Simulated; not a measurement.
# Ba2Au4S4, PBE: a self-consistent calculation at fixed positions

Program: an electronic-structure code (development build), plane waves with its own PAW datasets. The cell matches entry 4345844 of the Crystallography Open Database, at 1.040 times its volume per atom.

## Input

Lengths are in Å, energies in eV and positions fractional. Keys for the starting density, mixing and convergence are left out.

```yaml
crystal:
  lattice:
    - [0.0, 6.473318, 0.0]
    - [6.473318, 0.0, 0.0]
    - [3.236659, 3.236659, -6.477249]
  atoms:
    - { symbol: Ba, position: [0.375, 0.625, 0.75] }
    - { symbol: Ba, position: [0.625, 0.375, 0.25] }
    - { symbol: Au, position: [0.0, 0.5, 0.5] }
    - { symbol: Au, position: [0.5, 0.0, 0.0] }
    - { symbol: Au, position: [0.0, 0.0, 0.5] }
    - { symbol: Au, position: [0.0, 0.0, 0.0] }
    - { symbol: S, position: [0.1303, 0.3803, 0.2394] }
    - { symbol: S, position: [0.3803, 0.1303, 0.7394] }
    - { symbol: S, position: [0.8697, 0.6197, 0.7606] }
    - { symbol: S, position: [0.6197, 0.8697, 0.2606] }
kpoints:
  mp_grid: { grid: [3, 3, 3], shift: [0.0, 0.0, 0.5] }
magnetization:
  spin_polarized: false
scf:
  occupations: { method: fermi_dirac }
  lower_state_search: "off"
hamiltonian:
  pseudopotentials: { kind: paw }
  xc: pbe
basis:
  ecutwfc: 420
```

## Result

- Free energy: -68114.2849 eV per cell, -6811.4285 eV per atom (its zero depends on the PAW datasets)
- Energy extrapolated to zero smearing: -68114.2848 eV per cell
- Valence electrons: 120
- k-points at the start of the run: 6
- Spin: not polarised

Electrons near each atom are the smooth valence density's integral over a sphere (radii in Å: Ba 1.40, Au 1.40, S 1.32). The spheres may overlap, only waves up to 11 Å⁻¹ are summed, and the values aren't ionic charges.

| Atom | Electrons |
|---|---|
| Ba 1 | 7.33 |
| Ba 2 | 7.33 |
| Au 3 | 17.89 |
| Au 4 | 17.89 |
| Au 5 | 17.89 |
| Au 6 | 17.89 |
| S 7 | 5.47 |
| S 8 | 5.47 |
| S 9 | 5.47 |
| S 10 | 5.47 |

Long-wave Fourier components of the smooth valence density, as its integral over the cell times exp(-iG·r), in electrons:

| h k l | d, Å | Re | Im |
|---|---|---|---|
| 0 1 0 | 5.791 | 22.6 | 0.00 |
| 0 1 1 | 5.791 | 22.6 | 0.00 |
| 1 0 0 | 5.791 | 22.6 | 0.00 |
| 1 0 1 | 5.791 | -22.6 | 0.00 |
| 1 1 0 | 3.738 | -4.60 | 0.00 |
| 1 1 2 | 3.738 | 4.60 | 0.00 |
| 1 -1 1 | 3.738 | 4.60 | 0.00 |
| 1 -1 -1 | 3.738 | -4.60 | 0.00 |
| 0 1 2 | 3.592 | 32.1 | 0.00 |
| 0 1 -1 | 3.592 | 32.1 | 0.00 |
| 1 0 2 | 3.592 | 32.1 | 0.00 |
| 1 0 -1 | 3.592 | -32.1 | 0.00 |
| 0 0 2 | 3.239 | 30.1 | 0.00 |
| 0 2 1 | 3.237 | 19.6 | 0.00 |

This state isn't known to be the ground state.
